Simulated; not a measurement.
# Ag2O4Fe2, PBE +U: a self-consistent calculation at fixed positions

Program: an electronic-structure code (development build), plane waves with its own PAW datasets. The cell is strained, with displaced atoms. It was generated, and needn't be a real material.

## Input

Lengths are in Å, energies in eV and positions fractional. Keys for the starting density, mixing and convergence are left out.

```yaml
crystal:
  lattice:
    - [4.467807, 2.585634, -0.009747]
    - [-1.468731, 2.550061, 0.013893]
    - [-1.503101, 0.862884, 6.002964]
  atoms:
    - { symbol: Ag, position: [0.99946, 0.987679, 6.6e-05] }
    - { symbol: Ag, position: [0.506494, 0.495974, 0.001182] }
    - { symbol: O, position: [0.056361, 0.846791, 0.330124] }
    - { symbol: O, position: [0.558779, 0.33645, 0.329407] }
    - { symbol: O, position: [0.441374, 0.670054, 0.6669] }
    - { symbol: O, position: [0.945861, 0.170715, 0.664864] }
    - { symbol: Fe, position: [0.25158, 0.251719, 0.49952] }
    - { symbol: Fe, position: [0.744684, 0.765744, 0.495029] }
kpoints:
  mp_grid: { grid: [4, 6, 3], shift: [0.0, 0.0, 0.5] }
magnetization:
  spin_polarized: true
scf:
  occupations: { method: gaussian, width: 0.2518 }
hamiltonian:
  pseudopotentials: { kind: paw }
  xc: pbe
  hubbard:
    projectors: atomic
    sites:
      - { species: Fe, l: d, u_eff: 5.24 }
      - { species: O, l: p, u_eff: 3.8 }
basis:
  ecutwfc: 420
```

## Result

- Free energy: -26399.5451 eV per cell, -3299.9431 eV per atom (its zero depends on the PAW datasets)
- Energy extrapolated to zero smearing: -26399.5451 eV per cell
- Valence electrons: 94
- k-points at the start of the run: 38
- Spin: collinear
- Total spin moment of the cell: about 0.0 μB

Electrons near each atom are the smooth valence density's integral over a sphere (radii in Å: Ag 1.40, O 0.95, Fe 1.40). The spheres may overlap, only waves up to 11 Å⁻¹ are summed, and the values aren't ionic charges. The spin moments are the program's own, from other spheres that don't overlap.

| Atom | Electrons | Spin moment, μB |
|---|---|---|
| Ag 1 | 18.32 | 0.00 |
| Ag 2 | 18.34 | 0.00 |
| O 3 | 5.84 | 0.08 |
| O 4 | 5.87 | -0.09 |
| O 5 | 5.85 | 0.08 |
| O 6 | 5.83 | -0.08 |
| Fe 7 | 16.06 | 3.94 |
| Fe 8 | 16.05 | -3.91 |

Long-wave Fourier components of the smooth valence density, as its integral over the cell times exp(-iG·r), in electrons:

| h k l | d, Å | Re | Im |
|---|---|---|---|
| 0 0 1 | 5.994 | -5.78 | -0.76 |
| 1 0 0 | 5.107 | -0.48 | 0.64 |
| 1 0 -1 | 4.201 | -0.11 | 0.59 |
| 1 0 1 | 3.635 | 0.96 | 0.78 |
| 0 0 2 | 2.997 | 38.3 | 0.30 |
| 0 1 1 | 2.864 | -0.99 | 0.61 |
| 0 1 0 | 2.852 | 1.14 | 0.41 |
| 1 0 -2 | 2.767 | 0.35 | 0.46 |
| 2 0 0 | 2.554 | 13.9 | -1.39 |
| 1 -1 -1 | 2.532 | 14.0 | -2.18 |
| 1 1 0 | 2.531 | 14.2 | 1.06 |
| 2 0 -1 | 2.483 | 44.3 | -0.65 |
| 1 1 1 | 2.465 | 43.4 | 0.03 |
| 1 -1 0 | 2.450 | 43.4 | -0.08 |

This state isn't known to be the ground state.
